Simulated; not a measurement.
# O6Ca2Pt2, PBE: a self-consistent calculation at fixed positions

Program: an electronic-structure code (development build), plane waves with its own PAW datasets. The cell is a slab in vacuum. It was generated, and needn't be a real material.

## Input

Lengths are in Å, energies in eV and positions fractional. Keys for the starting density, mixing and convergence are left out.

```yaml
crystal:
  lattice:
    - [5.092947, 0.0, 0.0]
    - [0.890444, -2.897492, 0.0]
    - [0.0, 0.0, 22.61900177]
  atoms:
    - { symbol: O, position: [0.15752, 0.936081, 0.53400469] }
    - { symbol: O, position: [0.834782, 0.062252, 0.37615934] }
    - { symbol: Ca, position: [0.495103, 0.22989, 0.53474376] }
    - { symbol: Ca, position: [0.503345, 0.744997, 0.37579024] }
    - { symbol: O, position: [0.766691, 0.600706, 0.59887629] }
    - { symbol: O, position: [0.240681, 0.375717, 0.44243404] }
    - { symbol: O, position: [0.251196, 0.357848, 0.62420977] }
    - { symbol: O, position: [0.757178, 0.612583, 0.47043323] }
    - { symbol: Pt, position: [0.000446, 0.951236, 0.61035327] }
    - { symbol: Pt, position: [0.00833, 0.989497, 0.45641618] }
kpoints:
  mp_grid: { grid: [4, 6, 1], shift: [0.5, 0.0, 0.0] }
magnetization:
  spin_polarized: false
scf:
  occupations: { method: fermi_dirac }
  lower_state_search: "off"
hamiltonian:
  pseudopotentials: { kind: paw }
  xc: pbe
efield:
  axis: 3
  dipole_correction: true
  amplitude: 0.007
basis:
  ecutwfc: 420
```

## Result

- Free energy: -32080.5454 eV per cell, -3208.0545 eV per atom (its zero depends on the PAW datasets)
- Energy extrapolated to zero smearing: -32080.5123 eV per cell
- Valence electrons: 92
- k-points at the start of the run: 12
- Spin: not polarised

Electrons near each atom are the smooth valence density's integral over a sphere (radii in Å: O 0.95, Ca 1.40, Pt 1.40). The spheres may overlap, only waves up to 11 Å⁻¹ are summed, and the values aren't ionic charges.

| Atom | Electrons |
|---|---|
| O 1 | 5.86 |
| O 2 | 5.67 |
| Ca 3 | 8.79 |
| Ca 4 | 8.68 |
| O 5 | 5.80 |
| O 6 | 5.84 |
| O 7 | 5.70 |
| O 8 | 5.77 |
| Pt 9 | 17.88 |
| Pt 10 | 18.07 |

Long-wave Fourier components of the smooth valence density, as its integral over the cell times exp(-iG·r), in electrons:

| h k l | d, Å | Re | Im |
|---|---|---|---|
| 0 0 1 | 22.619 | -78.1 | 3.35 |
| 0 0 2 | 11.309 | 43.9 | -4.47 |
| 0 0 3 | 7.540 | -6.49 | 1.99 |
| 0 0 4 | 5.655 | -17.4 | 3.82 |
| 1 0 0 | 4.868 | 20.4 | -0.59 |
| 1 0 1 | 4.759 | -13.5 | 8.53 |
| 1 0 -1 | 4.759 | -21.9 | -6.40 |
| 0 0 5 | 4.524 | 21.1 | -11.0 |
| 1 0 2 | 4.472 | 5.54 | -11.3 |
| 1 0 -2 | 4.472 | 16.1 | 6.87 |
| 1 0 3 | 4.090 | 0.16 | 5.89 |
| 1 0 -3 | 4.090 | -4.93 | 0.72 |
| 0 0 6 | 3.770 | -9.78 | 16.5 |
| 1 0 4 | 3.689 | -2.73 | 5.77 |

This state isn't known to be the ground state.
